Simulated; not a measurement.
# K2Ni4Nb2, PBE: a self-consistent calculation at fixed positions

Program: an electronic-structure code (development build), plane waves with its own PAW datasets. The cell is a known structure type with other elements put in, at an estimated volume. It was generated, and needn't be a real material.

## Input

Lengths are in Å, energies in eV and positions fractional. Keys for the starting density, mixing and convergence are left out.

```yaml
crystal:
  lattice:
    - [3.080941, 0.0, 0.0]
    - [-1.54047, 2.668175, 0.0]
    - [0.0, 0.0, 15.085987]
  atoms:
    - { symbol: K, position: [0.0, 0.0, 0.0] }
    - { symbol: K, position: [0.0, 0.0, 0.5] }
    - { symbol: Ni, position: [0.3333, 0.6667, 0.152] }
    - { symbol: Ni, position: [0.6666, 0.3333, 0.652] }
    - { symbol: Ni, position: [0.3333, 0.6667, 0.348] }
    - { symbol: Ni, position: [0.6667, 0.3334, 0.848] }
    - { symbol: Nb, position: [0.0, 0.0, 0.25] }
    - { symbol: Nb, position: [0.0, 0.0, 0.75] }
kpoints:
  mp_grid: { grid: [7, 7, 2], shift: [0.0, 0.0, 0.5] }
magnetization:
  spin_polarized: false
scf:
  occupations: { method: cold, width: 0.14 }
  lower_state_search: "off"
hamiltonian:
  pseudopotentials: { kind: paw }
  xc: pbe
basis:
  ecutwfc: 420
```

## Result

- Free energy: -35532.0986 eV per cell, -4441.5123 eV per atom (its zero depends on the PAW datasets)
- Energy extrapolated to zero smearing: -35532.1077 eV per cell
- Valence electrons: 116
- k-points at the start of the run: 28
- Spin: not polarised

Electrons near each atom are the smooth valence density's integral over a sphere (radii in Å: K 1.40, Ni 1.38, Nb 1.40). The spheres may overlap, only waves up to 11 Å⁻¹ are summed, and the values aren't ionic charges.

| Atom | Electrons |
|---|---|
| K 1 | 8.03 |
| K 2 | 8.03 |
| Ni 3 | 18.13 |
| Ni 4 | 18.13 |
| Ni 5 | 18.13 |
| Ni 6 | 18.13 |
| Nb 7 | 12.06 |
| Nb 8 | 12.05 |

Long-wave Fourier components of the smooth valence density, as its integral over the cell times exp(-iG·r), in electrons:

| h k l | d, Å | Re | Im |
|---|---|---|---|
| 0 0 2 | 7.543 | -30.1 | 0.00 |
| 0 0 4 | 3.772 | -17.9 | 0.00 |
| 0 1 0 | 2.668 | -4.83 | 0.00 |
| 1 0 0 | 2.668 | -4.83 | 0.00 |
| 1 -1 0 | 2.668 | -4.84 | -0.01 |
| 0 1 1 | 2.627 | 36.0 | 0.00 |
| 0 1 -1 | 2.627 | -36.0 | 0.01 |
| 1 0 1 | 2.627 | -36.0 | 0.00 |
| 1 0 -1 | 2.627 | 36.0 | 0.01 |
| 1 -1 1 | 2.627 | 36.0 | 0.01 |
| 1 -1 -1 | 2.627 | -36.0 | -0.01 |
| 0 1 2 | 2.515 | 5.76 | -0.01 |
| 0 1 -2 | 2.515 | 5.76 | 0.01 |
| 1 0 2 | 2.515 | 5.76 | 0.01 |

This state isn't known to be the ground state.
